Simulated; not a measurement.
# Ca2Mg4Bi4, PBE: a self-consistent calculation at fixed positions

Program: an electronic-structure code (development build), plane waves with its own PAW datasets. The cell is strained, with displaced atoms. It was generated, and needn't be a real material.

## Input

Lengths are in Å, energies in eV and positions fractional. Keys for the starting density, mixing and convergence are left out.

```yaml
crystal:
  lattice:
    - [7.154777, 3.963078, 0.037279]
    - [-2.457707, 4.089139, -0.027288]
    - [0.052292, -0.020847, 7.485472]
  atoms:
    - { symbol: Ca, position: [0.026037, 0.959686, 0.037217], spin: 0.1 }
    - { symbol: Ca, position: [0.506251, 0.522281, 0.028151], spin: 0.1 }
    - { symbol: Mg, position: [0.156459, 0.482741, 0.626541], spin: 0.1 }
    - { symbol: Mg, position: [0.660107, 0.966011, 0.625565], spin: 0.1 }
    - { symbol: Mg, position: [0.347087, 0.931304, 0.37549], spin: 0.1 }
    - { symbol: Mg, position: [0.832085, 0.512701, 0.350184], spin: 0.1 }
    - { symbol: Bi, position: [0.17052, 0.481824, 0.259322], spin: 0.1 }
    - { symbol: Bi, position: [0.625359, 1.9e-05, 0.292947], spin: 0.1 }
    - { symbol: Bi, position: [0.344427, 0.013772, 0.743742], spin: 0.1 }
    - { symbol: Bi, position: [0.832724, 0.481169, 0.705618], spin: 0.1 }
kpoints:
  mp_grid: { grid: [3, 4, 3], shift: [0.0, 0.5, 0.0] }
magnetization:
  spin_polarized: true
scf:
  occupations: { method: fermi_dirac, width: 0.0273 }
hamiltonian:
  pseudopotentials: { kind: paw }
  xc: pbe
basis:
  ecutwfc: 420
total_charge: -1.0
```

## Result

- Free energy: -60909.1508 eV per cell, -6090.9151 eV per atom (its zero depends on the PAW datasets)
- Energy extrapolated to zero smearing: -60909.1454 eV per cell
- Valence electrons: 121
- k-points at the start of the run: 18
- Spin: collinear, with every site's spin moment under 0.01 μB

Electrons near each atom are the smooth valence density's integral over a sphere (radii in Å: Ca 1.40, Mg 1.40, Bi 1.40). The spheres may overlap, only waves up to 11 Å⁻¹ are summed, and the values aren't ionic charges.

| Atom | Electrons |
|---|---|
| Ca 1 | 8.41 |
| Ca 2 | 8.42 |
| Mg 3 | 9.01 |
| Mg 4 | 9.18 |
| Mg 5 | 9.30 |
| Mg 6 | 9.04 |
| Bi 7 | 13.17 |
| Bi 8 | 13.26 |
| Bi 9 | 13.11 |
| Bi 10 | 13.14 |

Long-wave Fourier components of the smooth valence density, as its integral over the cell times exp(-iG·r), in electrons:

| h k l | d, Å | Re | Im |
|---|---|---|---|
| 1 0 0 | 8.174 | -4.64 | -2.28 |
| 0 0 1 | 7.485 | -16.4 | -4.42 |
| 1 0 1 | 5.545 | -0.35 | -3.43 |
| 1 0 -1 | 5.496 | 2.90 | -5.95 |
| 0 1 0 | 4.768 | -0.98 | 4.38 |
| 1 -1 0 | 4.183 | -26.5 | 0.71 |
| 2 0 0 | 4.087 | -14.8 | -3.51 |
| 1 1 0 | 4.056 | -26.9 | -5.07 |
| 0 1 -1 | 4.042 | -4.16 | -1.82 |
| 0 1 1 | 4.001 | 3.36 | 1.31 |
| 0 0 2 | 3.742 | -26.7 | -5.46 |
| 1 -1 1 | 3.674 | 39.4 | -4.46 |
| 1 -1 -1 | 3.629 | 14.3 | -5.17 |
| 2 0 1 | 3.600 | 8.26 | -6.21 |

This state isn't known to be the ground state.
